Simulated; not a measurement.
# O7K2Ta2La, r2SCAN: a self-consistent calculation at fixed positions

Program: an electronic-structure code (development build), plane waves with its own PAW datasets. The cell is disordered. It was generated, and needn't be a real material.

## Input

Lengths are in Å, energies in eV and positions fractional. Keys for the starting density, mixing and convergence are left out.

```yaml
crystal:
  lattice:
    - [5.820374, -0.26019, -0.212632]
    - [-0.125178, 5.860468, 0.015376]
    - [-0.189953, 0.124214, 5.855816]
  atoms:
    - { symbol: O, position: [0.052349, 0.568159, 0.749574] }
    - { symbol: O, position: [0.785836, 0.723086, 0.401134] }
    - { symbol: O, position: [0.106623, 0.285772, 0.819416] }
    - { symbol: K, position: [0.30903, 0.914512, 0.877881] }
    - { symbol: K, position: [0.003251, 0.174863, 0.252615] }
    - { symbol: O, position: [0.897035, 0.940341, 0.653799] }
    - { symbol: O, position: [0.238547, 0.683952, 0.245586] }
    - { symbol: O, position: [0.613984, 0.942679, 0.288741] }
    - { symbol: O, position: [0.329962, 0.490287, 0.809067] }
    - { symbol: Ta, position: [0.806534, 0.736765, 0.991966] }
    - { symbol: Ta, position: [0.501221, 0.356513, 0.157874] }
    - { symbol: La, position: [0.684653, 0.311762, 0.671457] }
kpoints:
  mp_grid: { grid: [3, 3, 3], shift: [0.5, 0.0, 0.5] }
magnetization:
  spin_polarized: false
scf:
  occupations: { method: fermi_dirac, width: 0.0531 }
  lower_state_search: "off"
hamiltonian:
  pseudopotentials: { kind: paw }
  xc: r2scan
basis:
  ecutwfc: 500
```

## Result

- Free energy: -33198.5706 eV per cell, -2766.5476 eV per atom (its zero depends on the PAW datasets)
- Energy extrapolated to zero smearing: -33198.5341 eV per cell
- Valence electrons: 97
- k-points at the start of the run: 14
- Spin: not polarised

Electrons near each atom are the smooth valence density's integral over a sphere (radii in Å: O 0.95, K 1.40, Ta 1.40, La 1.40). The spheres may overlap, only waves up to 11 Å⁻¹ are summed, and the values aren't ionic charges.

| Atom | Electrons |
|---|---|
| O 1 | 5.47 |
| O 2 | 5.36 |
| O 3 | 5.49 |
| K 4 | 8.00 |
| K 5 | 7.94 |
| O 6 | 5.47 |
| O 7 | 5.37 |
| O 8 | 5.43 |
| O 9 | 5.51 |
| Ta 10 | 10.74 |
| Ta 11 | 10.87 |
| La 12 | 8.26 |

Long-wave Fourier components of the smooth valence density, as its integral over the cell times exp(-iG·r), in electrons:

| h k l | d, Å | Re | Im |
|---|---|---|---|
| 0 1 0 | 5.848 | -5.43 | 3.39 |
| 0 0 1 | 5.845 | 13.0 | 2.57 |
| 1 0 0 | 5.804 | 3.54 | 6.91 |
| 1 0 -1 | 4.267 | -9.80 | -18.2 |
| 1 -1 0 | 4.259 | 9.03 | 0.61 |
| 0 1 1 | 4.176 | -2.74 | -2.95 |
| 0 1 -1 | 4.093 | -6.09 | 7.04 |
| 1 1 0 | 3.993 | -0.63 | 10.8 |
| 1 0 1 | 3.985 | 1.65 | 1.33 |
| 1 -1 -1 | 3.553 | 1.49 | 0.10 |
| 1 1 -1 | 3.349 | -2.81 | -0.03 |
| 1 -1 1 | 3.341 | 5.58 | -8.56 |
| 1 1 1 | 3.247 | -3.58 | -3.25 |
| 0 2 0 | 2.924 | -8.01 | 8.25 |

This state isn't known to be the ground state.
